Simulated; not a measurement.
# Cu4La4Mg2, PBE: a self-consistent calculation at fixed positions

Program: an electronic-structure code (development build), plane waves with its own PAW datasets. The cell is strained, with displaced atoms. It was generated, and needn't be a real material.

## Input

Lengths are in Å, energies in eV and positions fractional. Keys for the starting density, mixing and convergence are left out.

```yaml
crystal:
  lattice:
    - [7.957727, -0.042865, 0.06497]
    - [-0.042865, 7.769493, -0.137289]
    - [0.032507, -0.06869, 4.006385]
  atoms:
    - { symbol: Cu, position: [0.377891, 0.871822, 0.997596] }
    - { symbol: Cu, position: [0.131877, 0.384614, 0.988012] }
    - { symbol: Cu, position: [0.619167, 0.122228, 0.005726] }
    - { symbol: Cu, position: [0.890858, 0.630418, 0.995479] }
    - { symbol: La, position: [0.171684, 0.694125, 0.507599] }
    - { symbol: La, position: [0.326433, 0.170811, 0.49501] }
    - { symbol: La, position: [0.826482, 0.319414, 0.529967] }
    - { symbol: La, position: [0.66446, 0.827162, 0.476995] }
    - { symbol: Mg, position: [0.992329, 0.990824, 0.018074] }
    - { symbol: Mg, position: [0.498808, 0.494721, 0.019905] }
kpoints:
  mp_grid: { grid: [3, 3, 5], shift: [0.0, 0.0, 0.5] }
magnetization:
  spin_polarized: false
scf:
  occupations: { method: fermi_dirac }
  lower_state_search: "off"
hamiltonian:
  pseudopotentials: { kind: paw }
  xc: pbe
basis:
  ecutwfc: 420
```

## Result

- Free energy: -55350.6354 eV per cell, -5535.0635 eV per atom (its zero depends on the PAW datasets)
- Energy extrapolated to zero smearing: -55350.4922 eV per cell
- Valence electrons: 140
- k-points at the start of the run: 23
- Spin: not polarised

Electrons near each atom are the smooth valence density's integral over a sphere (radii in Å: Cu 1.40, La 1.40, Mg 1.40). The spheres may overlap, only waves up to 11 Å⁻¹ are summed, and the values aren't ionic charges.

| Atom | Electrons |
|---|---|
| Cu 1 | 18.51 |
| Cu 2 | 18.41 |
| Cu 3 | 18.47 |
| Cu 4 | 18.44 |
| La 5 | 8.25 |
| La 6 | 8.24 |
| La 7 | 8.20 |
| La 8 | 8.24 |
| Mg 9 | 8.90 |
| Mg 10 | 8.88 |

Long-wave Fourier components of the smooth valence density, as its integral over the cell times exp(-iG·r), in electrons:

| h k l | d, Å | Re | Im |
|---|---|---|---|
| 1 0 0 | 7.957 | -0.42 | -1.97 |
| 0 1 0 | 7.766 | 1.29 | 2.30 |
| 1 -1 0 | 5.587 | -25.9 | -0.52 |
| 1 1 0 | 5.529 | -23.7 | 4.50 |
| 0 0 1 | 4.004 | 57.1 | -0.20 |
| 2 0 0 | 3.978 | 6.65 | 0.21 |
| 0 2 0 | 3.883 | 2.05 | 1.95 |
| 0 1 -1 | 3.610 | -2.32 | 3.74 |
| 1 0 1 | 3.600 | 1.20 | 1.25 |
| 2 -1 0 | 3.556 | 27.9 | -2.35 |
| 1 0 -1 | 3.554 | -0.86 | -3.76 |
| 2 1 0 | 3.526 | -28.4 | 4.38 |
| 0 1 1 | 3.510 | -0.13 | -0.79 |
| 1 -2 0 | 3.504 | -29.0 | 0.51 |

This state isn't known to be the ground state.
